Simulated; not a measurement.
# SrF2, PBE: a self-consistent calculation at fixed positions

Program: an electronic-structure code (development build), plane waves with its own PAW datasets. The cell is disordered. It was generated, and needn't be a real material.

## Input

Lengths are in Å, energies in eV and positions fractional. Keys for the starting density, mixing and convergence are left out.

```yaml
crystal:
  lattice:
    - [4.061609, -0.191462, -0.396067]
    - [-0.056891, 3.443071, -0.529102]
    - [0.093419, -0.057723, 3.680535]
  atoms:
    - { symbol: Sr, position: [0.949569, 0.32785, 0.962619] }
    - { symbol: F, position: [0.660071, 0.87978, 0.372379] }
    - { symbol: F, position: [0.399257, 0.248892, 0.485614] }
kpoints:
  mp_grid: { grid: [5, 5, 5], shift: [0.0, 0.0, 0.5] }
magnetization:
  spin_polarized: false
scf:
  occupations: { method: fermi_dirac }
  lower_state_search: "off"
hamiltonian:
  pseudopotentials: { kind: paw }
  xc: pbe
basis:
  ecutwfc: 420
```

## Result

- Free energy: -5162.7435 eV per cell, -1720.9145 eV per atom (its zero depends on the PAW datasets)
- Energy extrapolated to zero smearing: -5162.7435 eV per cell
- Valence electrons: 24
- k-points at the start of the run: 63
- Spin: not polarised

Electrons near each atom are the smooth valence density's integral over a sphere (radii in Å: Sr 1.40, F 0.96). The spheres may overlap, only waves up to 11 Å⁻¹ are summed, and the values aren't ionic charges.

| Atom | Electrons |
|---|---|
| Sr 1 | 7.98 |
| F 2 | 6.72 |
| F 3 | 6.73 |

Long-wave Fourier components of the smooth valence density, as the integral over the cell of the density times exp(-iG·r), in electrons:

| h k l | d, Å | Re | Im |
|---|---|---|---|
| 1 0 0 | 4.067 | -2.52 | 3.51 |
| 0 0 1 | 3.618 | -4.84 | -3.61 |
| 0 1 0 | 3.428 | 1.73 | -6.59 |
| 1 0 -1 | 2.818 | 7.50 | -1.95 |
| 0 1 -1 | 2.734 | -7.57 | 2.32 |
| 1 -1 0 | 2.704 | 1.28 | 3.81 |
| 1 0 1 | 2.602 | 12.0 | 4.36 |
| 1 1 0 | 2.546 | -8.46 | 1.52 |
| 0 1 1 | 2.299 | -1.21 | -3.10 |
| 1 1 -1 | 2.282 | 3.32 | -10.7 |
| 1 -1 1 | 2.256 | -3.11 | 1.20 |
| 1 -1 -1 | 2.085 | -7.08 | 3.53 |
| 2 0 0 | 2.034 | 1.33 | 1.70 |
| 1 1 1 | 1.927 | 5.86 | -2.98 |

This state isn't known to be the ground state.
